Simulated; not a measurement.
# YSi2, r2SCAN: a self-consistent calculation at fixed positions

Program: an electronic-structure code (development build), plane waves with its own PAW datasets. The cell is a known structure type with other elements put in, at an estimated volume. It was generated, and needn't be a real material.

## Input

Lengths are in Å, energies in eV and positions fractional. Keys for the starting density, mixing and convergence are left out.

```yaml
crystal:
  lattice:
    - [1.864551, 3.229495, 0.0]
    - [-1.864551, 3.229495, 0.0]
    - [0.0, 0.0, 4.341138]
  atoms:
    - { symbol: "Y", position: [0.0, 0.0, 0.0] }
    - { symbol: Si, position: [0.3333, 0.3334, 0.5] }
    - { symbol: Si, position: [0.6666, 0.6667, 0.5] }
kpoints:
  mp_grid: { grid: [6, 6, 4], shift: [0.0, 0.0, 0.0] }
magnetization:
  spin_polarized: false
scf:
  occupations: { method: fermi_dirac }
  lower_state_search: "off"
hamiltonian:
  pseudopotentials: { kind: paw }
  xc: r2scan
basis:
  ecutwfc: 500
```

## Result

- Free energy: -5138.8758 eV per cell, -1712.9586 eV per atom (its zero depends on the PAW datasets)
- Energy extrapolated to zero smearing: -5138.8597 eV per cell
- Valence electrons: 19
- k-points at the start of the run: 39
- Spin: not polarised

Electrons near each atom are the smooth valence density's integral over a sphere (radii in Å: Y 1.40, Si 1.40). The spheres may overlap, only waves up to 11 Å⁻¹ are summed, and the values aren't ionic charges.

| Atom | Electrons |
|---|---|
| Y 1 | 8.97 |
| Si 2 | 4.12 |
| Si 3 | 4.12 |

Long-wave Fourier components of the smooth valence density, as its integral over the cell times exp(-iG·r), in electrons:

| h k l | d, Å | Re | Im |
|---|---|---|---|
| 0 0 1 | 4.341 | 2.92 | 0.00 |
| 0 1 0 | 3.229 | 4.32 | 0.00 |
| 1 0 0 | 3.229 | 4.32 | 0.00 |
| 1 1 0 | 3.229 | 4.32 | 0.00 |
| 0 1 1 | 2.591 | 4.99 | 0.00 |
| 0 1 -1 | 2.591 | 4.99 | 0.00 |
| 1 0 1 | 2.591 | 4.99 | 0.00 |
| 1 0 -1 | 2.591 | 4.99 | 0.00 |
| 1 1 1 | 2.591 | 4.99 | 0.00 |
| 1 1 -1 | 2.591 | 4.99 | 0.00 |
| 0 0 2 | 2.171 | 3.65 | 0.00 |
| 1 -1 0 | 1.865 | 2.22 | 0.00 |
| 1 2 0 | 1.865 | 2.22 | 0.00 |
| 2 1 0 | 1.865 | 2.22 | 0.00 |

This state isn't known to be the ground state.
